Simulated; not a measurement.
# CH4, BLYP: a self-consistent calculation at fixed positions

Program: an electronic-structure code (development build), plane waves with its own PAW datasets. The system is an isolated atom, molecule or cluster in a periodic box.

## Input

Lengths are in Å, energies in eV and positions fractional. Keys for the starting density, mixing and convergence are left out.

```yaml
crystal:
  lattice:
    - [9.365613, 0.0, 0.0]
    - [0.0, 9.409328, 0.0]
    - [0.0, 0.0, 9.49562]
  atoms:
    - { symbol: C, position: [0.474431598, 0.490066956, 0.517351807] }
    - { symbol: H, position: [0.439924365, 0.467124879, 0.415171235] }
    - { symbol: H, position: [0.420934369, 0.418978709, 0.584828765] }
    - { symbol: H, position: [0.436799342, 0.581021291, 0.551604793] }
    - { symbol: H, position: [0.579065631, 0.472544936, 0.530417576] }
kpoints:
  mp_grid: { grid: [1, 1, 1], shift: [0.0, 0.0, 0.0] }
magnetization:
  spin_polarized: false
scf:
  occupations: { method: fermi_dirac }
  lower_state_search: "off"
hamiltonian:
  pseudopotentials: { kind: paw }
  xc: blyp
basis:
  ecutwfc: 420
```

## Result

- Free energy: -316.1765 eV per cell, -63.2353 eV per atom (its zero depends on the PAW datasets)
- Energy extrapolated to zero smearing: -316.1765 eV per cell
- Valence electrons: 8
- k-points at the start of the run: 1
- Spin: not polarised

Electrons near each atom are the smooth valence density's integral over a sphere (radii in Å: C 1.06, H 0.66). The spheres may overlap, only waves up to 11 Å⁻¹ are summed, and the values aren't ionic charges.

| Atom | Electrons |
|---|---|
| C 1 | 4.91 |
| H 2 | 0.93 |
| H 3 | 0.93 |
| H 4 | 1.03 |
| H 5 | 0.99 |

Long-wave Fourier components of the smooth valence density, as its integral over the cell times exp(-iG·r), in electrons:

| h k l | d, Å | Re | Im |
|---|---|---|---|
| 0 0 1 | 9.496 | -7.28 | 0.89 |
| 0 1 0 | 9.409 | -7.34 | -0.59 |
| 1 0 0 | 9.366 | -7.21 | -1.32 |
| 0 1 1 | 6.684 | 6.75 | -0.27 |
| 0 1 -1 | 6.684 | 6.64 | 1.27 |
| 1 0 1 | 6.668 | 6.72 | 0.37 |
| 1 0 -1 | 6.668 | 6.44 | 1.93 |
| 1 1 0 | 6.638 | 6.55 | 1.67 |
| 1 -1 0 | 6.638 | 6.71 | 0.65 |
| 1 1 1 | 5.440 | -6.15 | -0.78 |
| 1 1 -1 | 5.440 | -5.86 | -2.11 |
| 1 -1 1 | 5.440 | -6.18 | 0.11 |
| 1 -1 -1 | 5.440 | -6.04 | -1.27 |
| 0 0 2 | 4.748 | 5.50 | -1.51 |

This state isn't known to be the ground state.
